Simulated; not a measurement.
# K2GaCl6, a composed functional: a self-consistent calculation at fixed positions

Program: an electronic-structure code (development build), plane waves with its own PAW datasets. The cell is a known structure type with other elements put in, at an estimated volume, with no exact symmetry. It was generated, and needn't be a real material.

## Input

Lengths are in Å, energies in eV and positions fractional. Keys for the starting density, mixing and convergence are left out.

```yaml
crystal:
  lattice:
    - [0.03488068, 5.13825474, 5.18008082]
    - [4.82765612, 0.00410012, 5.21086138]
    - [4.8511095, 5.19248969, -0.01935427]
  atoms:
    - { symbol: K, position: [0.271439, 0.234532, 0.253888] }
    - { symbol: K, position: [0.731881, 0.759986, 0.73364] }
    - { symbol: Ga, position: [0.993047, 0.987183, 0.999011] }
    - { symbol: Cl, position: [0.73685, 0.25105, 0.243098] }
    - { symbol: Cl, position: [0.246936, 0.743485, 0.238242] }
    - { symbol: Cl, position: [0.280821, 0.733629, 0.764815] }
    - { symbol: Cl, position: [0.78852, 0.219953, 0.76925] }
    - { symbol: Cl, position: [0.222541, 0.251196, 0.779463] }
    - { symbol: Cl, position: [0.742934, 0.757893, 0.249978] }
kpoints:
  mp_grid: { grid: [3, 3, 3], shift: [0.5, 0.5, 0.5] }
magnetization:
  spin_polarized: false
scf:
  occupations: { method: fermi_dirac }
  lower_state_search: "off"
hamiltonian:
  pseudopotentials: { kind: paw }
  xc: { exchange: r2scan, correlation: pbesol }
basis:
  ecutwfc: 500
```

## Result

- Free energy: -13419.8228 eV per cell, -1491.0914 eV per atom (its zero depends on the PAW datasets)
- Energy extrapolated to zero smearing: -13419.6987 eV per cell
- Valence electrons: 73
- k-points at the start of the run: 14
- Spin: not polarised

Electrons near each atom are the smooth valence density's integral over a sphere (radii in Å: K 1.40, Ga 1.40, Cl 1.28). The spheres may overlap, only waves up to 11 Å⁻¹ are summed, and the values aren't ionic charges.

| Atom | Electrons |
|---|---|
| K 1 | 7.78 |
| K 2 | 7.79 |
| Ga 3 | 11.87 |
| Cl 4 | 6.15 |
| Cl 5 | 6.15 |
| Cl 6 | 6.18 |
| Cl 7 | 6.24 |
| Cl 8 | 6.15 |
| Cl 9 | 6.18 |

Long-wave Fourier components of the smooth valence density, as its integral over the cell times exp(-iG·r), in electrons:

| h k l | d, Å | Re | Im |
|---|---|---|---|
| 0 0 1 | 5.873 | 13.5 | -0.12 |
| 1 1 1 | 5.846 | 16.3 | 1.44 |
| 0 1 0 | 5.835 | 12.9 | 1.00 |
| 1 0 0 | 5.791 | 10.1 | 0.50 |
| 1 1 0 | 5.205 | 8.14 | 0.34 |
| 1 0 1 | 5.163 | 8.60 | 0.93 |
| 0 1 1 | 4.822 | 7.91 | -0.41 |
| 0 1 -1 | 3.683 | 12.6 | -0.68 |
| 2 1 1 | 3.648 | 12.1 | 1.66 |
| 1 1 2 | 3.545 | 12.6 | 2.26 |
| 1 2 1 | 3.541 | 12.2 | 3.81 |
| 1 0 -1 | 3.533 | 12.7 | -2.39 |
| 1 -1 0 | 3.503 | 12.7 | 3.25 |
| 1 1 -1 | 3.123 | 8.13 | 0.79 |

This state isn't known to be the ground state.
